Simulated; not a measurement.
# Hf6RhHg2, HSE06: a self-consistent calculation at fixed positions

Program: an electronic-structure code (development build), plane waves with its own PAW datasets. The cell is a known structure type with other elements put in, at an estimated volume. It was generated, and needn't be a real material.

## Input

Lengths are in Å, energies in eV and positions fractional. Keys for the starting density, mixing and convergence are left out.

```yaml
crystal:
  lattice:
    - [3.809752, 6.59868, 0.0]
    - [-3.809752, 6.59868, 0.0]
    - [0.0, 0.0, 3.788921]
  atoms:
    - { symbol: Hf, position: [0.242, 0.758, 0.0] }
    - { symbol: Hf, position: [0.758, 0.0, 0.0] }
    - { symbol: Hf, position: [0.0, 0.242, 0.0] }
    - { symbol: Hf, position: [0.6068, 0.3932, 0.5] }
    - { symbol: Hf, position: [0.3932, 0.0, 0.5] }
    - { symbol: Hf, position: [0.0, 0.6068, 0.5] }
    - { symbol: Rh, position: [0.0, 0.0, 0.5] }
    - { symbol: Hg, position: [0.3333, 0.3334, 0.0] }
    - { symbol: Hg, position: [0.6667, 0.6666, 0.0] }
kpoints:
  mp_grid: { grid: [2, 2, 3], shift: [0, 0, 0] }
magnetization:
  spin_polarized: false
scf:
  occupations: { method: fermi_dirac }
hamiltonian:
  pseudopotentials: { kind: paw }
  xc: hse06
basis:
  ecutwfc: 420
```

## Result

The hybrid ran on the mesh above. Its free energy and density were then corrected to a 3×3×5 mesh, by adding the change that a PBE run showed between the two meshes.

- Free energy: -128369.5478 eV per cell, -14263.2831 eV per atom (its zero depends on the PAW datasets)
- Valence electrons: 213
- k-points at the start of the run: 6
- Spin: not polarised

Electrons near each atom are the smooth valence density's integral over a sphere (radii in Å: Hf 1.40, Rh 1.40, Hg 1.40). The spheres may overlap, only waves up to 11 Å⁻¹ are summed, and the values aren't ionic charges.

| Atom | Electrons |
|---|---|
| Hf 1 | 23.98 |
| Hf 2 | 23.98 |
| Hf 3 | 23.98 |
| Hf 4 | 23.76 |
| Hf 5 | 23.76 |
| Hf 6 | 23.76 |
| Rh 7 | 16.75 |
| Hg 8 | 18.91 |
| Hg 9 | 18.91 |

Long-wave Fourier components of the smooth valence density, as its integral over the cell times exp(-iG·r), in electrons:

| h k l | d, Å | Re | Im |
|---|---|---|---|
| 0 1 0 | 6.599 | 9.99 | 0.00 |
| 1 1 0 | 6.599 | 10.0 | 0.00 |
| 1 0 0 | 6.599 | 10.0 | 0.00 |
| 1 2 0 | 3.810 | -2.07 | -6.37 |
| 1 -1 0 | 3.810 | -2.07 | -6.37 |
| 2 1 0 | 3.810 | -2.07 | 6.37 |
| 0 0 1 | 3.789 | 17.0 | 0.00 |
| 0 2 0 | 3.299 | 6.53 | 0.00 |
| 2 2 0 | 3.299 | 6.50 | 0.00 |
| 2 0 0 | 3.299 | 6.50 | 0.00 |
| 0 1 1 | 3.286 | 5.56 | 0.00 |
| 0 1 -1 | 3.286 | 5.56 | 0.00 |
| 1 1 1 | 3.286 | 5.58 | 0.00 |
| 1 1 -1 | 3.286 | 5.58 | 0.00 |

This state isn't known to be the ground state.
